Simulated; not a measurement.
# Se4Cu2O10, PBE: a self-consistent calculation at fixed positions

Program: an electronic-structure code (development build), plane waves with its own PAW datasets. The cell is strained, with displaced atoms. It was generated, and needn't be a real material.

## Input

Lengths are in Å, energies in eV and positions fractional. Keys for the starting density, mixing and convergence are left out.

```yaml
crystal:
  lattice:
    - [-0.00572, 4.956906, -0.009591]
    - [6.262719, -2.485727, 0.023377]
    - [2.997458, 0.01109, -7.509289]
  atoms:
    - { symbol: Se, position: [0.193316, 0.277146, 0.162302] }
    - { symbol: Se, position: [0.928433, 0.719208, 0.339112] }
    - { symbol: Se, position: [0.793609, 0.724702, 0.824233] }
    - { symbol: Se, position: [0.070102, 0.28248, 0.671387] }
    - { symbol: Cu, position: [0.515116, 0.005823, 0.496481] }
    - { symbol: Cu, position: [0.495546, 0.996429, 0.997153] }
    - { symbol: O, position: [0.862304, 0.005481, 0.264337] }
    - { symbol: O, position: [0.112801, 0.994584, 0.742913] }
    - { symbol: O, position: [0.408073, 0.251204, 0.352218] }
    - { symbol: O, position: [0.152452, 0.749207, 0.1583] }
    - { symbol: O, position: [0.613061, 0.749686, 0.675841] }
    - { symbol: O, position: [0.8322, 0.240213, 0.848995] }
    - { symbol: O, position: [0.394359, 0.245983, 0.011899] }
    - { symbol: O, position: [0.152543, 0.744129, 0.484206] }
    - { symbol: O, position: [0.588496, 0.740496, 0.990452] }
    - { symbol: O, position: [0.865148, 0.257035, 0.502042] }
kpoints:
  mp_grid: { grid: [4, 3, 3], shift: [0.5, 0.5, 0.0] }
magnetization:
  spin_polarized: false
scf:
  occupations: { method: fermi_dirac }
  lower_state_search: "off"
hamiltonian:
  pseudopotentials: { kind: paw }
  xc: pbe
basis:
  ecutwfc: 420
```

## Result

- Free energy: -40785.7180 eV per cell, -2549.1074 eV per atom (its zero depends on the PAW datasets)
- Energy extrapolated to zero smearing: -40785.6426 eV per cell
- Valence electrons: 162
- k-points at the start of the run: 18
- Spin: not polarised

Electrons near each atom are the smooth valence density's integral over a sphere (radii in Å: Se 1.40, Cu 1.40, O 0.95). The spheres may overlap, only waves up to 11 Å⁻¹ are summed, and the values aren't ionic charges.

| Atom | Electrons |
|---|---|
| Se 1 | 15.91 |
| Se 2 | 16.29 |
| Se 3 | 17.22 |
| Se 4 | 16.02 |
| Cu 5 | 18.74 |
| Cu 6 | 18.97 |
| O 7 | 5.63 |
| O 8 | 5.69 |
| O 9 | 5.59 |
| O 10 | 5.68 |
| O 11 | 6.02 |
| O 12 | 5.71 |
| O 13 | 5.74 |
| O 14 | 5.81 |
| O 15 | 5.71 |
| O 16 | 5.71 |

Long-wave Fourier components of the smooth valence density, as its integral over the cell times exp(-iG·r), in electrons:

| h k l | d, Å | Re | Im |
|---|---|---|---|
| 0 0 1 | 7.518 | -0.75 | 0.78 |
| 0 1 0 | 5.821 | 35.3 | -0.18 |
| 0 1 1 | 5.736 | -0.95 | 0.10 |
| 1 -1 0 | 4.566 | -1.43 | 2.51 |
| 1 0 0 | 4.555 | 0.77 | 2.13 |
| 1 0 1 | 4.178 | -32.8 | -3.10 |
| 1 -1 -1 | 4.172 | 29.4 | -1.74 |
| 0 1 -1 | 3.952 | 1.25 | -0.05 |
| 0 1 2 | 3.873 | 0.72 | -0.55 |
| 0 0 2 | 3.759 | 9.12 | 3.12 |
| 1 -1 1 | 3.680 | -2.31 | 3.25 |
| 1 0 -1 | 3.663 | 1.94 | -2.48 |
| 1 -2 -1 | 3.172 | -23.3 | -1.40 |
| 1 1 1 | 3.166 | 20.2 | -5.34 |

This state isn't known to be the ground state.
